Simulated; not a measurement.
# Li2Nb2O6, a composed functional: a self-consistent calculation at fixed positions

Program: an electronic-structure code (development build), plane waves with its own PAW datasets. The cell is strained, with displaced atoms. It was generated, and needn't be a real material.

## Input

Lengths are in Å, energies in eV and positions fractional. Keys for the starting density, mixing and convergence are left out.

```yaml
crystal:
  lattice:
    - [5.24506, 0.059336, -0.103219]
    - [-2.571143, 4.75764, 0.188211]
    - [-2.695422, 1.703666, 4.789029]
  atoms:
    - { symbol: Li, position: [0.275913, 0.76046, 0.767362] }
    - { symbol: Li, position: [0.768331, 0.225139, 0.254778] }
    - { symbol: Nb, position: [0.980505, 0.978652, 0.998061] }
    - { symbol: Nb, position: [0.492087, 0.450612, 0.500532] }
    - { symbol: O, position: [0.182434, 0.299635, 0.218304] }
    - { symbol: O, position: [0.719388, 0.588006, 0.282236] }
    - { symbol: O, position: [0.338, 0.842798, 0.271511] }
    - { symbol: O, position: [0.803818, 0.762407, 0.70655] }
    - { symbol: O, position: [0.263461, 0.392313, 0.745179] }
    - { symbol: O, position: [0.63818, 0.115184, 0.775485] }
kpoints:
  mp_grid: { grid: [4, 4, 4], shift: [0.0, 0.0, 0.0] }
magnetization:
  spin_polarized: false
scf:
  occupations: { method: fermi_dirac }
  lower_state_search: "off"
hamiltonian:
  pseudopotentials: { kind: paw }
  xc: { exchange: r2scan, correlation: pbe }
basis:
  ecutwfc: 500
```

## Result

- Free energy: -12957.0997 eV per cell, -1295.7100 eV per atom (its zero depends on the PAW datasets)
- Energy extrapolated to zero smearing: -12957.0997 eV per cell
- Valence electrons: 68
- k-points at the start of the run: 36
- Spin: not polarised

Electrons near each atom are the smooth valence density's integral over a sphere (radii in Å: Li 1.40, Nb 1.40, O 0.95). The spheres may overlap, only waves up to 11 Å⁻¹ are summed, and the values aren't ionic charges.

| Atom | Electrons |
|---|---|
| Li 1 | 2.90 |
| Li 2 | 2.66 |
| Nb 3 | 11.47 |
| Nb 4 | 12.26 |
| O 5 | 5.78 |
| O 6 | 5.84 |
| O 7 | 5.75 |
| O 8 | 5.67 |
| O 9 | 5.69 |
| O 10 | 5.94 |

Long-wave Fourier components of the smooth valence density, as its integral over the cell times exp(-iG·r), in electrons:

| h k l | d, Å | Re | Im |
|---|---|---|---|
| 0 0 1 | 4.683 | -1.39 | 0.19 |
| 0 1 0 | 4.447 | -2.29 | -0.88 |
| 1 -1 -1 | 4.410 | 2.00 | 2.60 |
| 1 0 0 | 4.399 | -3.95 | 0.14 |
| 0 1 1 | 4.064 | 16.9 | 3.14 |
| 1 0 -1 | 3.885 | 19.7 | 0.16 |
| 1 -1 0 | 3.715 | 17.2 | 1.24 |
| 1 -1 -2 | 2.868 | 9.85 | 0.53 |
| 1 0 1 | 2.792 | 9.14 | -1.66 |
| 0 1 -1 | 2.755 | 12.7 | -2.95 |
| 1 1 0 | 2.752 | 4.59 | 4.55 |
| 1 -2 -1 | 2.695 | 0.79 | -5.76 |
| 2 -1 -1 | 2.620 | 5.46 | -3.38 |
| 0 1 2 | 2.487 | 1.20 | -0.05 |

This state isn't known to be the ground state.
